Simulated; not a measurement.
# CeSn2Ni2, r2SCAN: a self-consistent calculation at fixed positions

Program: an electronic-structure code (development build), plane waves with its own PAW datasets. The cell is strained, with displaced atoms. It was generated, and needn't be a real material.

## Input

Lengths are in Å, energies in eV and positions fractional. Keys for the starting density, mixing and convergence are left out.

```yaml
crystal:
  lattice:
    - [0.052323, 4.37849, 0.01832]
    - [4.430114, 0.052323, 0.023371]
    - [2.214507, 2.194469, -5.032443]
  atoms:
    - { symbol: Ce, position: [0.993073, 0.028291, 0.022407], spin: 1.0 }
    - { symbol: Sn, position: [0.405212, 0.369343, 0.231174] }
    - { symbol: Sn, position: [0.668817, 0.659509, 0.714397] }
    - { symbol: Ni, position: [0.702278, 0.255711, 0.480379], spin: 2.0 }
    - { symbol: Ni, position: [0.234896, 0.737533, 0.581232], spin: -2.0 }
kpoints:
  mp_grid: { grid: [5, 5, 4], shift: [0.0, 0.0, 0.0] }
magnetization:
  spin_polarized: true
scf:
  occupations: { method: tetrahedron }
hamiltonian:
  pseudopotentials: { kind: paw }
  xc: r2scan
basis:
  ecutwfc: 500
```

## Result

- Free energy: -30358.3517 eV per cell, -6071.6703 eV per atom (its zero depends on the PAW datasets)
- Valence electrons: 76
- k-points at the start of the run: 51
- Spin: collinear
- Total spin moment of the cell: about 1.0 μB

Electrons near each atom are the smooth valence density's integral over a sphere (radii in Å: Ce 1.40, Sn 1.40, Ni 1.38). The spheres may overlap, only waves up to 11 Å⁻¹ are summed, and the values aren't ionic charges. The spin moments are the program's own, from other spheres that don't overlap.

| Atom | Electrons | Spin moment, μB |
|---|---|---|
| Ce 1 | 9.31 | 0.90 |
| Sn 2 | 12.61 | 0.00 |
| Sn 3 | 12.77 | 0.00 |
| Ni 4 | 17.89 | 0.00 |
| Ni 5 | 17.90 | 0.01 |

Long-wave Fourier components of the smooth valence density, as the integral over the cell of the density times exp(-iG·r), in electrons:

| h k l | d, Å | Re | Im |
|---|---|---|---|
| 0 0 1 | 5.053 | -23.3 | 4.57 |
| 0 1 0 | 4.072 | -7.47 | -0.14 |
| 0 1 1 | 4.041 | -16.7 | -2.03 |
| 1 0 0 | 4.029 | -9.61 | 2.82 |
| 1 0 1 | 4.005 | 5.15 | 0.28 |
| 1 1 1 | 3.151 | -4.75 | -4.59 |
| 1 -1 0 | 3.077 | -5.90 | -6.13 |
| 0 1 -1 | 2.695 | 24.7 | -1.26 |
| 1 1 0 | 2.690 | 26.5 | 5.93 |
| 1 0 -1 | 2.680 | 8.92 | -5.90 |
| 0 1 2 | 2.668 | 26.2 | -4.13 |
| 1 0 2 | 2.659 | -2.61 | 3.59 |
| 1 1 2 | 2.658 | 23.8 | -4.72 |
| 1 -1 1 | 2.630 | 24.2 | -0.14 |

This state isn't known to be the ground state. An open f shell has many self-consistent states, and a run often ends in a higher one.
